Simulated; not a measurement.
# Y2C2I2, a composed functional: a self-consistent calculation at fixed positions

Program: an electronic-structure code (development build), plane waves with its own PAW datasets. The cell is a slab in vacuum. It was generated, and needn't be a real material.

## Input

Lengths are in Å, energies in eV and positions fractional. Keys for the starting density, mixing and convergence are left out.

```yaml
crystal:
  lattice:
    - [10.599335, 0.0, 0.0]
    - [0.015177, 3.947772, 0.0]
    - [0.0, 0.0, 11.012734]
  atoms:
    - { symbol: "Y", position: [0.876689, 0.760797, 0.262185] }
    - { symbol: "Y", position: [0.138806, 0.742086, 0.069774] }
    - { symbol: C, position: [0.975987, 0.244475, 0.114793] }
    - { symbol: C, position: [0.036464, 0.257551, 0.214247] }
    - { symbol: I, position: [0.344817, 0.746732, 0.275512] }
    - { symbol: I, position: [0.664383, 0.749745, 0.051638] }
kpoints:
  mp_grid: { grid: [2, 5, 1], shift: [0.5, 0.0, 0.0] }
magnetization:
  spin_polarized: false
scf:
  occupations: { method: fermi_dirac }
  lower_state_search: "off"
hamiltonian:
  pseudopotentials: { kind: paw }
  xc: { exchange: { slater: 0.21, b88: 0.79 }, correlation: pbesol }
basis:
  ecutwfc: 420
```

## Result

- Free energy: -23157.8315 eV per cell, -3859.6386 eV per atom (its zero depends on the PAW datasets)
- Energy extrapolated to zero smearing: -23157.7006 eV per cell
- Valence electrons: 64
- k-points at the start of the run: 5
- Spin: not polarised

Electrons near each atom are the smooth valence density's integral over a sphere (radii in Å: Y 1.40, C 1.06, I 1.40). The spheres may overlap, only waves up to 11 Å⁻¹ are summed, and the values aren't ionic charges.

| Atom | Electrons |
|---|---|
| Y 1 | 8.74 |
| Y 2 | 8.75 |
| C 3 | 4.16 |
| C 4 | 4.17 |
| I 5 | 15.05 |
| I 6 | 15.03 |

Long-wave Fourier components of the smooth valence density, as its integral over the cell times exp(-iG·r), in electrons:

| h k l | d, Å | Re | Im |
|---|---|---|---|
| 0 0 1 | 11.013 | 25.1 | -42.2 |
| 1 0 0 | 10.599 | 3.67 | -0.44 |
| 1 0 1 | 7.637 | -3.31 | 4.36 |
| 1 0 -1 | 7.637 | 8.09 | 12.5 |
| 0 0 2 | 5.506 | -7.94 | -14.5 |
| 2 0 0 | 5.300 | -6.68 | 0.30 |
| 1 0 2 | 4.886 | 2.48 | 6.10 |
| 1 0 -2 | 4.886 | -8.64 | 17.8 |
| 2 0 1 | 4.775 | 8.74 | -17.8 |
| 2 0 -1 | 4.775 | -15.6 | -22.6 |
| 0 1 0 | 3.948 | -0.19 | 31.8 |
| 2 0 2 | 3.818 | -18.7 | -29.3 |
| 2 0 -2 | 3.818 | 12.5 | -27.6 |
| 0 1 1 | 3.716 | 19.7 | 11.9 |

This state isn't known to be the ground state.
